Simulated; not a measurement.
# Li4H4Rh, PBE: a self-consistent calculation at fixed positions

Program: an electronic-structure code (development build), plane waves with its own PAW datasets. The cell is strained, with displaced atoms. It was generated, and needn't be a real material.

## Input

Lengths are in Å, energies in eV and positions fractional. Keys for the starting density, mixing and convergence are left out.

```yaml
crystal:
  lattice:
    - [0.069579, -0.011341, 4.215937]
    - [3.106211, -3.246053, 2.170317]
    - [2.88134, 3.090761, -2.063097]
  atoms:
    - { symbol: Li, position: [0.23377, 0.197749, 0.662464] }
    - { symbol: Li, position: [0.413745, 0.40053, 0.203131] }
    - { symbol: Li, position: [0.811719, 0.835989, 0.388383] }
    - { symbol: Li, position: [0.562321, 0.627475, 0.853057] }
    - { symbol: H, position: [0.277941, 0.761071, 0.336879] }
    - { symbol: H, position: [0.038206, 0.673085, 0.772981] }
    - { symbol: H, position: [0.662739, 0.192488, 0.650686] }
    - { symbol: H, position: [0.912062, 0.372642, 0.181097] }
    - { symbol: Rh, position: [0.029402, 0.982943, 0.022943] }
kpoints:
  mp_grid: { grid: [5, 4, 4], shift: [0.5, 0.5, 0.0] }
magnetization:
  spin_polarized: false
scf:
  occupations: { method: gaussian, width: 0.0157 }
  lower_state_search: "off"
hamiltonian:
  pseudopotentials: { kind: paw }
  xc: pbe
basis:
  ecutwfc: 420
```

## Result

- Free energy: -7288.0926 eV per cell, -809.7881 eV per atom (its zero depends on the PAW datasets)
- Energy extrapolated to zero smearing: -7288.0924 eV per cell
- Valence electrons: 33
- k-points at the start of the run: 40
- Spin: not polarised

Electrons near each atom are the smooth valence density's integral over a sphere (radii in Å: Li 1.40, H 0.66, Rh 1.40). The spheres may overlap, only waves up to 11 Å⁻¹ are summed, and the values aren't ionic charges.

| Atom | Electrons |
|---|---|
| Li 1 | 2.83 |
| Li 2 | 2.96 |
| Li 3 | 3.01 |
| Li 4 | 2.96 |
| H 5 | 0.70 |
| H 6 | 0.69 |
| H 7 | 0.65 |
| H 8 | 0.66 |
| Rh 9 | 16.44 |

Long-wave Fourier components of the smooth valence density, as its integral over the cell times exp(-iG·r), in electrons:

| h k l | d, Å | Re | Im |
|---|---|---|---|
| 0 1 0 | 4.457 | 11.6 | 1.80 |
| 0 0 1 | 4.238 | 12.0 | -1.83 |
| 1 1 -1 | 3.513 | 10.8 | 0.14 |
| 1 1 0 | 3.501 | 11.3 | 0.28 |
| 1 0 0 | 3.499 | 9.96 | -2.52 |
| 1 0 -1 | 3.390 | 9.40 | -0.33 |
| 0 1 -1 | 3.160 | 7.57 | 2.30 |
| 0 1 1 | 2.990 | 8.48 | 0.33 |
| 1 2 -1 | 2.385 | 12.5 | 0.95 |
| 1 2 0 | 2.343 | 6.46 | 1.66 |
| 1 -1 0 | 2.341 | 12.1 | -2.31 |
| 1 0 1 | 2.308 | 6.84 | -2.85 |
| 1 1 -2 | 2.283 | 7.00 | 0.35 |
| 1 1 1 | 2.274 | 11.8 | -4.11 |

This state isn't known to be the ground state.
